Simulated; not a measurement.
# FeAlF5, RPBE with spin-orbit coupling: a self-consistent calculation at fixed positions

Program: an electronic-structure code (development build), plane waves with its own PAW datasets. The cell is strained, with displaced atoms. It was generated, and needn't be a real material.

## Input

Lengths are in Å, energies in eV and positions fractional. Keys for the starting density, mixing and convergence are left out.

```yaml
crystal:
  lattice:
    - [-0.003316, -0.008938, 3.528272]
    - [3.677917, -3.105192, 1.768466]
    - [3.675547, 3.098382, -1.775391]
  atoms:
    - { symbol: Fe, position: [0.000275, 0.991686, 0.007588], spin: 4, spin_axis: [-0.76593, -0.62064, -0.16779] }
    - { symbol: Al, position: [0.994528, 0.494809, 0.49575] }
    - { symbol: F, position: [0.006483, 0.738278, 0.741639] }
    - { symbol: F, position: [0.003774, 0.246543, 0.265137] }
    - { symbol: F, position: [0.474232, 0.519971, 0.505941] }
    - { symbol: F, position: [0.7214, 0.783233, 0.209659] }
    - { symbol: F, position: [0.288266, 0.221002, 0.775001] }
kpoints:
  mp_grid: { grid: [6, 4, 4], shift: [0.0, 0.0, 0.0] }
magnetization:
  noncollinear: true
  spin_orbit: true
scf:
  occupations: { method: fermi_dirac }
hamiltonian:
  pseudopotentials: { kind: paw_fr }
  xc: rpbe
basis:
  ecutwfc: 420
```

## Result

- Free energy: -9083.4669 eV per cell, -1297.6381 eV per atom (its zero depends on the PAW datasets)
- Energy extrapolated to zero smearing: -9083.4584 eV per cell
- Valence electrons: 54
- k-points at the start of the run: 96
- Spin: spinor wavefunctions
- Total spin moment of the cell: about (-4.0, -0.1, 0.0) μB

Electrons near each atom are the smooth valence density's integral over a sphere (radii in Å: Fe 1.40, Al 1.40, F 0.96). The spheres may overlap, only waves up to 11 Å⁻¹ are summed, and the values aren't ionic charges. The spin moments are the program's own, under a smooth weight round each atom that overlaps its neighbours', so an atom can show some of a neighbour's spin and they needn't add up to the total.

| Atom | Electrons | Spin moment (x, y, z), μB |
|---|---|---|
| Fe 1 | 15.42 | -3.48, -0.07, 0.01 |
| Al 2 | 5.45 | -0.03, 0.00, 0.00 |
| F 3 | 6.82 | -0.27, -0.01, 0.00 |
| F 4 | 6.83 | -0.29, -0.01, 0.00 |
| F 5 | 6.87 | -0.01, 0.00, 0.00 |
| F 6 | 6.81 | -0.19, 0.00, 0.00 |
| F 7 | 6.82 | -0.14, 0.00, 0.00 |

Long-wave Fourier components of the smooth valence density, as its integral over the cell times exp(-iG·r), in electrons:

| h k l | d, Å | Re | Im |
|---|---|---|---|
| 0 1 0 | 4.742 | 7.94 | 1.43 |
| 0 0 1 | 4.733 | 7.40 | -0.25 |
| 0 1 1 | 3.677 | 19.1 | -0.77 |
| 1 0 -1 | 3.183 | 4.44 | 2.57 |
| 1 1 0 | 3.179 | 5.25 | 1.28 |
| 0 1 -1 | 3.097 | 18.2 | 2.06 |
| 1 1 -1 | 3.072 | 15.3 | 1.33 |
| 1 0 0 | 3.059 | 15.1 | -1.23 |
| 0 2 0 | 2.371 | -3.75 | -0.79 |
| 0 0 2 | 2.367 | -3.42 | -1.72 |
| 1 0 -2 | 2.358 | -5.90 | -0.05 |
| 1 2 0 | 2.357 | -5.94 | 0.93 |
| 1 -1 -1 | 2.355 | -5.79 | -0.93 |
| 1 1 1 | 2.349 | -6.23 | 0.05 |

This state isn't known to be the ground state.
